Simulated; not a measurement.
# NaO2Rh, PBE with spin-orbit coupling: a self-consistent calculation at fixed positions

Program: an electronic-structure code (development build), plane waves with its own PAW datasets. The cell is strained, with displaced atoms. It was generated, and needn't be a real material.

## Input

Lengths are in Å, energies in eV and positions fractional. Keys for the starting density, mixing and convergence are left out.

```yaml
crystal:
  lattice:
    - [3.063367, -0.030354, 0.022256]
    - [-1.557971, 2.60759, 0.012813]
    - [0.054719, -1.682073, 5.093664]
  atoms:
    - { symbol: Na, position: [0.002611, 0.016841, 0.00871] }
    - { symbol: O, position: [0.202932, 0.492114, 0.72369] }
    - { symbol: O, position: [0.7924, 0.601683, 0.309097] }
    - { symbol: Rh, position: [0.484391, 0.988385, 0.503449], spin: 1, spin_axis: [0.0102, -0.31356, 0.94951] }
kpoints:
  mp_grid: { grid: [7, 7, 4], shift: [0.5, 0.0, 0.5] }
magnetization:
  noncollinear: true
  spin_orbit: true
scf:
  occupations: { method: cold, width: 0.088 }
hamiltonian:
  pseudopotentials: { kind: paw_fr }
  xc: pbe
basis:
  ecutwfc: 420
```

## Result

- Free energy: -9025.0093 eV per cell, -2256.2523 eV per atom (its zero depends on the PAW datasets)
- Energy extrapolated to zero smearing: -9025.0093 eV per cell
- Valence electrons: 38
- k-points at the start of the run: 196
- Spin: spinor wavefunctions, with every site's spin moment under 0.01 μB

Electrons near each atom are the smooth valence density's integral over a sphere (radii in Å: Na 1.40, O 0.95, Rh 1.40). The spheres may overlap, only waves up to 11 Å⁻¹ are summed, and the values aren't ionic charges.

| Atom | Electrons |
|---|---|
| Na 1 | 8.67 |
| O 2 | 5.71 |
| O 3 | 5.76 |
| Rh 4 | 16.88 |

Long-wave Fourier components of the smooth valence density, as the integral over the cell of the density times exp(-iG·r), in electrons:

| h k l | d, Å | Re | Im |
|---|---|---|---|
| 0 0 1 | 5.109 | -9.18 | 0.19 |
| 1 -1 0 | 2.620 | -2.70 | 0.46 |
| 1 0 0 | 2.586 | -0.81 | -0.98 |
| 0 0 2 | 2.554 | 8.57 | 0.33 |
| 0 1 -1 | 2.548 | -3.52 | -1.03 |
| 1 -1 1 | 2.516 | 7.71 | -1.34 |
| 0 1 0 | 2.469 | 7.93 | 2.12 |
| 1 0 -1 | 2.457 | 7.25 | 0.39 |
| 1 -1 -1 | 2.182 | 19.0 | 3.71 |
| 1 0 1 | 2.182 | 19.0 | -0.33 |
| 0 1 -2 | 2.128 | 19.2 | 0.30 |
| 1 -1 2 | 2.013 | 1.22 | 0.30 |
| 0 1 1 | 1.997 | 1.70 | -2.52 |
| 1 0 -2 | 1.968 | 0.10 | -0.13 |

This state isn't known to be the ground state.
